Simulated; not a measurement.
# Cr, LDA: a self-consistent calculation at fixed positions

Program: an electronic-structure code (development build), plane waves with its own PAW datasets. The cell matches entry 5000220 of the Crystallography Open Database, at 0.988 times its volume per atom.

## Input

Lengths are in Å, energies in eV and positions fractional. Keys for the starting density, mixing and convergence are left out.

```yaml
crystal:
  lattice:
    - [-1.436113, 1.436113, 1.436113]
    - [1.436113, -1.436113, 1.436113]
    - [1.436113, 1.436113, -1.436113]
  atoms:
    - { symbol: Cr, position: [0.0, 0.0, 0.0] }
kpoints:
  mp_grid: { grid: [9, 9, 9], shift: [0.5, 0.5, 0.5] }
magnetization:
  spin_polarized: false
scf:
  occupations: { method: fermi_dirac }
  lower_state_search: "off"
hamiltonian:
  pseudopotentials: { kind: paw }
  xc: lda
basis:
  ecutwfc: 420
```

## Result

- Free energy: -3322.9902 eV per cell, -3322.9902 eV per atom (its zero depends on the PAW datasets)
- Energy extrapolated to zero smearing: -3322.9730 eV per cell
- Valence electrons: 14
- k-points at the start of the run: 35
- Spin: not polarised

Electrons near each atom are the smooth valence density's integral over a sphere (radii in Å: Cr 1.40). The spheres may overlap, only waves up to 11 Å⁻¹ are summed, and the values aren't ionic charges.

| Atom | Electrons |
|---|---|
| Cr 1 | 13.92 |

Long-wave Fourier components of the smooth valence density, as its integral over the cell times exp(-iG·r), in electrons:

| h k l | d, Å | Re | Im |
|---|---|---|---|
| 0 0 1 | 2.031 | 6.64 | 0.00 |
| 0 1 0 | 2.031 | 6.64 | 0.00 |
| 0 1 -1 | 2.031 | 6.64 | 0.00 |
| 1 0 0 | 2.031 | 6.64 | 0.00 |
| 1 0 -1 | 2.031 | 6.64 | 0.00 |
| 1 -1 0 | 2.031 | 6.64 | 0.00 |
| 1 1 -1 | 1.436 | 4.08 | 0.00 |
| 1 -1 1 | 1.436 | 4.08 | 0.00 |
| 1 -1 -1 | 1.436 | 4.08 | 0.00 |
| 1 -2 1 | 1.173 | 2.67 | 0.00 |
| 0 1 1 | 1.173 | 2.67 | 0.00 |
| 0 1 -2 | 1.173 | 2.67 | 0.00 |
| 0 2 -1 | 1.173 | 2.67 | 0.00 |
| 1 0 1 | 1.173 | 2.67 | 0.00 |

This state isn't known to be the ground state.
